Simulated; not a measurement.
# Cu2FeSnS4, r2SCAN: a self-consistent calculation at fixed positions

Program: an electronic-structure code (development build), plane waves with its own PAW datasets. The cell matches entry 9004745 of the Crystallography Open Database, at 1.031 times its volume per atom.

## Input

Lengths are in Å, energies in eV and positions fractional. Keys for the starting density, mixing and convergence are left out.

```yaml
crystal:
  lattice:
    - [-2.75242012, 2.75242012, 5.41746183]
    - [2.75242012, -2.75242012, 5.41746183]
    - [2.75242012, 2.75242012, -5.41746183]
  atoms:
    - { symbol: Cu, position: [0.75, 0.25, 0.5] }
    - { symbol: Cu, position: [0.25, 0.75, 0.5] }
    - { symbol: Fe, position: [0.0, 0.0, 0.0] }
    - { symbol: Sn, position: [0.5, 0.5, 0.0] }
    - { symbol: S, position: [0.62593, 0.62593, 0.51162] }
    - { symbol: S, position: [0.37407, 0.88569, 0.0] }
    - { symbol: S, position: [0.11431, 0.11431, 0.48838] }
    - { symbol: S, position: [0.88569, 0.37407, 0.0] }
kpoints:
  mp_grid: { grid: [4, 4, 5], shift: [0.0, 0.0, 0.5] }
magnetization:
  spin_polarized: true
scf:
  occupations: { method: fermi_dirac, width: 0.023 }
hamiltonian:
  pseudopotentials: { kind: paw }
  xc: r2scan
basis:
  ecutwfc: 500
```

## Result

- Free energy: -27413.9745 eV per cell, -3426.7468 eV per atom (its zero depends on the PAW datasets)
- Energy extrapolated to zero smearing: -27413.9745 eV per cell
- Valence electrons: 92
- k-points at the start of the run: 27
- Spin: collinear
- Total spin moment of the cell: about 4.0 μB

Electrons near each atom are the smooth valence density's integral over a sphere (radii in Å: Cu 1.40, Fe 1.40, Sn 1.40, S 1.32). The spheres may overlap, only waves up to 11 Å⁻¹ are summed, and the values aren't ionic charges. The spin moments are the program's own, from other spheres that don't overlap.

| Atom | Electrons | Spin moment, μB |
|---|---|---|
| Cu 1 | 18.64 | 0.07 |
| Cu 2 | 18.64 | 0.07 |
| Fe 3 | 15.33 | 3.30 |
| Sn 4 | 12.31 | 0.00 |
| S 5 | 5.46 | 0.05 |
| S 6 | 5.46 | 0.05 |
| S 7 | 5.46 | 0.05 |
| S 8 | 5.46 | 0.05 |

Long-wave Fourier components of the smooth valence density, as its integral over the cell times exp(-iG·r), in electrons:

| h k l | d, Å | Re | Im |
|---|---|---|---|
| 1 1 -1 | 5.418 | -10.3 | 0.00 |
| 0 1 0 | 4.908 | 3.30 | 0.00 |
| 0 1 -1 | 4.908 | 3.30 | 0.00 |
| 1 0 0 | 4.908 | 3.30 | 0.00 |
| 1 0 -1 | 4.908 | 3.30 | 0.00 |
| 0 0 1 | 3.893 | -9.67 | 0.00 |
| 1 -1 0 | 3.893 | -9.67 | 0.00 |
| 0 2 -1 | 3.161 | 49.9 | 11.5 |
| 1 1 0 | 3.161 | 49.9 | -11.5 |
| 1 1 -2 | 3.161 | 49.9 | -11.5 |
| 2 0 -1 | 3.161 | 49.9 | 11.5 |
| 1 2 -2 | 3.020 | 2.96 | 0.00 |
| 1 2 -1 | 3.020 | 2.96 | 0.00 |
| 2 1 -2 | 3.020 | 2.96 | 0.00 |

This state isn't known to be the ground state.
